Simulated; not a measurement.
# Mn2Al2As2, PBE: a self-consistent calculation at fixed positions

Program: an electronic-structure code (development build), plane waves with its own PAW datasets. The cell is a known structure type with other elements put in, then strained and with its atoms displaced. It was generated, and needn't be a real material.

## Input

Lengths are in Å, energies in eV and positions fractional. Keys for the starting density, mixing and convergence are left out.

```yaml
crystal:
  lattice:
    - [4.119016, -0.022111, 0.029245]
    - [-0.022111, 4.047502, 0.01524]
    - [0.044331, 0.023101, 6.213514]
  atoms:
    - { symbol: Mn, position: [0.016047, 0.963466, 0.996983] }
    - { symbol: Mn, position: [0.467729, 0.535503, 0.004505] }
    - { symbol: Al, position: [0.475976, 0.044722, 0.749967] }
    - { symbol: Al, position: [0.04667, 0.50078, 0.262225] }
    - { symbol: As, position: [0.506, 0.052705, 0.264359] }
    - { symbol: As, position: [0.054239, 0.516112, 0.729387] }
kpoints:
  mp_grid: { grid: [5, 5, 3], shift: [0.5, 0.0, 0.0] }
magnetization:
  spin_polarized: false
scf:
  occupations: { method: fermi_dirac }
  lower_state_search: "off"
hamiltonian:
  pseudopotentials: { kind: paw }
  xc: pbe
basis:
  ecutwfc: 420
```

## Result

- Free energy: -18584.4631 eV per cell, -3097.4105 eV per atom (its zero depends on the PAW datasets)
- Energy extrapolated to zero smearing: -18584.3431 eV per cell
- Valence electrons: 66
- k-points at the start of the run: 38
- Spin: not polarised

Electrons near each atom are the smooth valence density's integral over a sphere (radii in Å: Mn 1.40, Al 1.40, As 1.40). The spheres may overlap, only waves up to 11 Å⁻¹ are summed, and the values aren't ionic charges.

| Atom | Electrons |
|---|---|
| Mn 1 | 14.73 |
| Mn 2 | 14.82 |
| Al 3 | 2.14 |
| Al 4 | 2.14 |
| As 5 | 14.07 |
| As 6 | 14.12 |

Long-wave Fourier components of the smooth valence density, as its integral over the cell times exp(-iG·r), in electrons:

| h k l | d, Å | Re | Im |
|---|---|---|---|
| 0 0 1 | 6.213 | 24.2 | -0.17 |
| 1 0 0 | 4.119 | -0.54 | -7.83 |
| 0 1 0 | 4.047 | -0.65 | 2.53 |
| 1 0 1 | 3.456 | 3.63 | 17.0 |
| 1 0 -1 | 3.410 | -4.06 | -23.0 |
| 0 1 1 | 3.403 | -3.84 | -13.6 |
| 0 1 -1 | 3.379 | 4.81 | 24.1 |
| 0 0 2 | 3.107 | 0.21 | -0.89 |
| 1 -1 0 | 2.903 | -0.64 | 0.34 |
| 1 1 0 | 2.871 | 1.64 | 9.01 |
| 1 -1 1 | 2.634 | 15.2 | 0.65 |
| 1 -1 -1 | 2.625 | 23.9 | 0.91 |
| 1 1 1 | 2.622 | 20.2 | 0.51 |
| 1 1 -1 | 2.591 | 21.1 | 0.10 |

This state isn't known to be the ground state.
